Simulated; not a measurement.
# K4I3Pd, a composed functional: a self-consistent calculation at fixed positions

Program: an electronic-structure code (development build), plane waves with its own PAW datasets. The cell is a known structure type with other elements put in, then strained and with its atoms displaced. It was generated, and needn't be a real material.

## Input

Lengths are in Å, energies in eV and positions fractional. Keys for the starting density, mixing and convergence are left out.

```yaml
crystal:
  lattice:
    - [7.21089, -0.003239, 0.022086]
    - [-0.003239, 6.962044, 0.03974]
    - [0.022086, 0.03974, 7.196871]
  atoms:
    - { symbol: K, position: [0.963045, 0.935509, 0.000492] }
    - { symbol: K, position: [0.520407, 0.536614, 0.9977] }
    - { symbol: K, position: [0.539035, 0.918892, 0.47767] }
    - { symbol: K, position: [0.978355, 0.53539, 0.526381] }
    - { symbol: I, position: [0.021409, 0.45958, 0.968522] }
    - { symbol: I, position: [0.986809, 0.998842, 0.547669] }
    - { symbol: I, position: [0.476018, 0.975385, 0.057944] }
    - { symbol: Pd, position: [0.425344, 0.50925, 0.471149] }
kpoints:
  mp_grid: { grid: [2, 2, 2], shift: [0, 0, 0] }
magnetization:
  spin_polarized: false
scf:
  occupations: { method: fermi_dirac }
hamiltonian:
  pseudopotentials: { kind: paw }
  xc: { preset: r2scan0, exx: 0.339 }
basis:
  ecutwfc: 500
```

## Result

The hybrid ran on the mesh above. Its free energy and density were then corrected to a 3×3×3 mesh, by adding the change that an r2SCAN run showed between the two meshes.

- Free energy: -35746.2317 eV per cell, -4468.2790 eV per atom (its zero depends on the PAW datasets)
- Valence electrons: 105
- k-points at the start of the run: 8
- Spin: not polarised

Electrons near each atom are the smooth valence density's integral over a sphere (radii in Å: K 1.40, I 1.40, Pd 1.40). The spheres may overlap, only waves up to 11 Å⁻¹ are summed, and the values aren't ionic charges.

| Atom | Electrons |
|---|---|
| K 1 | 7.82 |
| K 2 | 7.82 |
| K 3 | 7.86 |
| K 4 | 7.83 |
| I 5 | 15.15 |
| I 6 | 15.16 |
| I 7 | 15.17 |
| Pd 8 | 17.18 |

Long-wave Fourier components of the smooth valence density, as its integral over the cell times exp(-iG·r), in electrons:

| h k l | d, Å | Re | Im |
|---|---|---|---|
| 1 0 0 | 7.211 | 0.52 | -4.99 |
| 0 0 1 | 7.196 | -1.47 | -0.63 |
| 0 1 0 | 6.962 | -2.16 | 9.87 |
| 1 0 1 | 5.109 | -1.24 | 18.2 |
| 1 0 -1 | 5.078 | 2.61 | -14.5 |
| 0 1 1 | 5.032 | 3.56 | -5.75 |
| 1 -1 0 | 5.011 | 2.53 | 16.0 |
| 1 1 0 | 5.006 | -0.60 | 2.03 |
| 0 1 -1 | 4.976 | -0.02 | -0.23 |
| 1 1 1 | 4.133 | -26.4 | -6.06 |
| 1 -1 -1 | 4.120 | -26.1 | -9.27 |
| 1 -1 1 | 4.105 | -23.9 | -2.31 |
| 1 1 -1 | 4.086 | -24.9 | -12.2 |
| 2 0 0 | 3.605 | 63.6 | 13.0 |

This state isn't known to be the ground state.
